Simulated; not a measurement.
# Cl8Sm4, PBE: a self-consistent calculation at fixed positions

Program: an electronic-structure code (development build), plane waves with its own PAW datasets. The cell matches entry 1530414 of the Crystallography Open Database, at 0.977 times its volume per atom.

## Input

Lengths are in Å, energies in eV and positions fractional. Keys for the starting density, mixing and convergence are left out.

```yaml
crystal:
  lattice:
    - [8.93978507, 0.0, 0.0]
    - [0.0, 7.50390218, 0.0]
    - [0.0, 0.0, 4.47237333]
  atoms:
    - { symbol: Cl, position: [0.832, 0.0245, 0.25] }
    - { symbol: Cl, position: [0.168, 0.9755, 0.75] }
    - { symbol: Cl, position: [0.332, 0.4755, 0.75] }
    - { symbol: Cl, position: [0.668, 0.5245, 0.25] }
    - { symbol: Cl, position: [0.4288, 0.1439, 0.25] }
    - { symbol: Cl, position: [0.5712, 0.8561, 0.75] }
    - { symbol: Cl, position: [0.9288, 0.3561, 0.75] }
    - { symbol: Cl, position: [0.0712, 0.6439, 0.25] }
    - { symbol: Sm, position: [0.11607, 0.24978, 0.25] }
    - { symbol: Sm, position: [0.88393, 0.75022, 0.75] }
    - { symbol: Sm, position: [0.61607, 0.25022, 0.75] }
    - { symbol: Sm, position: [0.38393, 0.74978, 0.25] }
kpoints:
  mp_grid: { grid: [2, 3, 4], shift: [0.5, 0.0, 0.5] }
magnetization:
  spin_polarized: true
scf:
  occupations: { method: fermi_dirac }
hamiltonian:
  pseudopotentials: { kind: paw }
  xc: pbe
total_charge: -1
basis:
  ecutwfc: 420
```

## Result

- Free energy: -41631.9874 eV per cell, -3469.3323 eV per atom (its zero depends on the PAW datasets)
- Energy extrapolated to zero smearing: -41631.5401 eV per cell
- Valence electrons: 121
- k-points at the start of the run: 4
- Spin: collinear
- Total spin moment of the cell: about 25.0 μB

Electrons near each atom are the smooth valence density's integral over a sphere (radii in Å: Cl 1.28, Sm 1.40). The spheres may overlap, only waves up to 11 Å⁻¹ are summed, and the values aren't ionic charges. The spin moments are the program's own, from other spheres that don't overlap.

| Atom | Electrons | Spin moment, μB |
|---|---|---|
| Cl 1 | 6.25 | 0.00 |
| Cl 2 | 6.25 | 0.00 |
| Cl 3 | 6.25 | 0.00 |
| Cl 4 | 6.25 | 0.00 |
| Cl 5 | 6.31 | -0.01 |
| Cl 6 | 6.31 | -0.01 |
| Cl 7 | 6.31 | -0.01 |
| Cl 8 | 6.31 | -0.01 |
| Sm 9 | 13.84 | 5.95 |
| Sm 10 | 13.84 | 5.95 |
| Sm 11 | 13.84 | 5.95 |
| Sm 12 | 13.84 | 5.95 |

Long-wave Fourier components of the smooth valence density, as its integral over the cell times exp(-iG·r), in electrons:

| h k l | d, Å | Re | Im |
|---|---|---|---|
| 1 1 0 | 5.747 | -1.59 | 0.00 |
| 1 -1 0 | 5.747 | -1.59 | 0.00 |
| 2 0 0 | 4.470 | 7.64 | 0.00 |
| 1 0 1 | 4.000 | -21.0 | 0.00 |
| 1 0 -1 | 4.000 | 21.0 | 0.00 |
| 2 1 0 | 3.840 | -28.8 | 0.00 |
| 2 -1 0 | 3.840 | 28.8 | 0.00 |
| 0 2 0 | 3.752 | -29.2 | 0.00 |
| 1 1 1 | 3.530 | -19.4 | 0.00 |
| 1 1 -1 | 3.530 | 19.4 | 0.00 |
| 1 -1 1 | 3.530 | 19.4 | 0.00 |
| 1 -1 -1 | 3.530 | -19.4 | 0.00 |
| 1 2 0 | 3.460 | -2.82 | 0.00 |
| 1 -2 0 | 3.460 | 2.82 | 0.00 |

This state isn't known to be the ground state. An open f shell has many self-consistent states, and a run often ends in a higher one.
